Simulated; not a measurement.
# F6Ti2, PBE +U: a self-consistent calculation at fixed positions

Program: an electronic-structure code (development build), plane waves with its own PAW datasets. The cell matches entry 1540115 of the Crystallography Open Database, at 0.967 times its volume per atom.

## Input

Lengths are in Å, energies in eV and positions fractional. Keys for the starting density, mixing and convergence are left out.

```yaml
crystal:
  lattice:
    - [2.68688396, 1.55127027, 4.49713112]
    - [-2.68688396, 1.55127027, 4.49713112]
    - [0.0, -3.10255042, 4.49713112]
  atoms:
    - { symbol: F, position: [0.8103, 0.6897, 0.25] }
    - { symbol: F, position: [0.25, 0.8103, 0.6897] }
    - { symbol: F, position: [0.6897, 0.25, 0.8103] }
    - { symbol: F, position: [0.1897, 0.3103, 0.75] }
    - { symbol: F, position: [0.75, 0.1897, 0.3103] }
    - { symbol: F, position: [0.3103, 0.75, 0.1897] }
    - { symbol: Ti, position: [0.0, 0.0, 0.0], spin: 1.0 }
    - { symbol: Ti, position: [0.5, 0.5, 0.5], spin: 1.0 }
kpoints:
  mp_grid: { grid: [4, 4, 4], shift: [0.0, 0.0, 0.0] }
magnetization:
  spin_polarized: true
scf:
  occupations: { method: fermi_dirac }
hamiltonian:
  pseudopotentials: { kind: paw }
  xc: pbe
  hubbard:
    projectors: all-electron-ortho-atomic
    sites: [{ species: Ti, l: d, u_eff: 2.64 }]
basis:
  ecutwfc: 420
```

## Result

- Free energy: -9856.2545 eV per cell, -1232.0318 eV per atom (its zero depends on the PAW datasets)
- Energy extrapolated to zero smearing: -9856.2544 eV per cell
- Valence electrons: 66
- k-points at the start of the run: 36 (the crystal's symmetry wasn't imposed)
- Spin: collinear
- Total spin moment of the cell: about 2.0 μB

Electrons near each atom are the smooth valence density's integral over a sphere (radii in Å: F 0.96, Ti 1.40). The spheres may overlap, only waves up to 11 Å⁻¹ are summed, and the values aren't ionic charges. The spin moments are the program's own, from other spheres that don't overlap.

| Atom | Electrons | Spin moment, μB |
|---|---|---|
| F 1 | 6.78 | 0.00 |
| F 2 | 6.79 | 0.01 |
| F 3 | 6.78 | 0.00 |
| F 4 | 6.78 | 0.00 |
| F 5 | 6.79 | 0.01 |
| F 6 | 6.78 | 0.00 |
| Ti 7 | 11.72 | 0.71 |
| Ti 8 | 11.72 | 0.71 |

Long-wave Fourier components of the smooth valence density, as its integral over the cell times exp(-iG·r), in electrons:

| h k l | d, Å | Re | Im |
|---|---|---|---|
| 0 0 1 | 4.399 | 0.03 | 0.00 |
| 0 1 0 | 4.399 | -0.03 | 0.00 |
| 0 1 1 | 3.831 | 27.0 | 0.00 |
| 1 0 1 | 3.831 | 27.1 | 0.00 |
| 1 1 0 | 3.831 | 27.1 | 0.00 |
| 1 1 2 | 2.731 | 4.46 | 0.00 |
| 1 2 1 | 2.731 | 4.46 | 0.00 |
| 2 1 1 | 2.731 | 4.42 | 0.00 |
| 0 1 -1 | 2.687 | 1.47 | 0.00 |
| 1 0 -1 | 2.687 | 1.38 | 0.00 |
| 1 -1 0 | 2.687 | 1.38 | 0.00 |
| 2 1 2 | 2.334 | 0.18 | 0.00 |
| 2 2 1 | 2.334 | -0.18 | 0.00 |
| 0 1 2 | 2.307 | 13.2 | 0.00 |

This state isn't known to be the ground state.
